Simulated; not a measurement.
# Hf4B4Pd4, a composed functional: a self-consistent calculation at fixed positions

Program: an electronic-structure code (development build), plane waves with its own PAW datasets. The cell is a known structure type with other elements put in, then strained and with its atoms displaced. It was generated, and needn't be a real material.

## Input

Lengths are in Å, energies in eV and positions fractional. Keys for the starting density, mixing and convergence are left out.

```yaml
crystal:
  lattice:
    - [6.058504, 0.030737, -0.059526]
    - [0.018124, 3.6548, -0.007706]
    - [-0.06854, -0.015049, 7.155238]
  atoms:
    - { symbol: Hf, position: [0.02711, 0.240337, 0.186726] }
    - { symbol: Hf, position: [0.489978, 0.746136, 0.68498] }
    - { symbol: Hf, position: [0.514141, 0.249719, 0.319883] }
    - { symbol: Hf, position: [0.966336, 0.769521, 0.81545] }
    - { symbol: B, position: [0.774393, 0.236611, 0.626045] }
    - { symbol: B, position: [0.722905, 0.745651, 0.131922] }
    - { symbol: B, position: [0.25565, 0.244232, 0.86976] }
    - { symbol: B, position: [0.230933, 0.749692, 0.370037] }
    - { symbol: Pd, position: [0.152234, 0.2847, 0.564533] }
    - { symbol: Pd, position: [0.347124, 0.765857, 0.058621] }
    - { symbol: Pd, position: [0.64986, 0.232622, 0.94995] }
    - { symbol: Pd, position: [0.85623, 0.757983, 0.436989] }
kpoints:
  mp_grid: { grid: [3, 5, 3], shift: [0.5, 0.5, 0.0] }
magnetization:
  spin_polarized: false
scf:
  occupations: { method: fermi_dirac }
  lower_state_search: "off"
hamiltonian:
  pseudopotentials: { kind: paw }
  xc: { exchange: rpw86, correlation: pbe }
basis:
  ecutwfc: 420
```

## Result

- Free energy: -91880.2471 eV per cell, -7656.6873 eV per atom (its zero depends on the PAW datasets)
- Energy extrapolated to zero smearing: -91880.1124 eV per cell
- Valence electrons: 188
- k-points at the start of the run: 23
- Spin: not polarised

Electrons near each atom are the smooth valence density's integral over a sphere (radii in Å: Hf 1.40, B 1.15, Pd 1.40). The spheres may overlap, only waves up to 11 Å⁻¹ are summed, and the values aren't ionic charges.

| Atom | Electrons |
|---|---|
| Hf 1 | 24.16 |
| Hf 2 | 24.12 |
| Hf 3 | 24.15 |
| Hf 4 | 24.18 |
| B 5 | 2.86 |
| B 6 | 2.85 |
| B 7 | 2.82 |
| B 8 | 2.87 |
| Pd 9 | 17.75 |
| Pd 10 | 17.74 |
| Pd 11 | 17.74 |
| Pd 12 | 17.76 |

Long-wave Fourier components of the smooth valence density, as its integral over the cell times exp(-iG·r), in electrons:

| h k l | d, Å | Re | Im |
|---|---|---|---|
| 0 0 1 | 7.154 | -0.23 | -0.58 |
| 1 0 0 | 6.057 | 0.00 | 0.80 |
| 1 0 -1 | 4.668 | 4.44 | 0.61 |
| 1 0 1 | 4.579 | -2.16 | 0.40 |
| 0 1 0 | 3.655 | 3.88 | 0.18 |
| 0 0 2 | 3.577 | -14.0 | -0.12 |
| 0 1 -1 | 3.260 | 50.2 | 0.74 |
| 0 1 1 | 3.249 | -38.7 | -0.36 |
| 1 1 0 | 3.143 | -2.55 | 3.37 |
| 1 -1 0 | 3.115 | 4.64 | 2.69 |
| 1 0 -2 | 3.107 | 25.5 | -0.65 |
| 1 0 2 | 3.054 | -28.2 | 0.22 |
| 2 0 0 | 3.029 | 47.2 | 0.36 |
| 1 1 -1 | 2.892 | 27.9 | -1.98 |

This state isn't known to be the ground state.
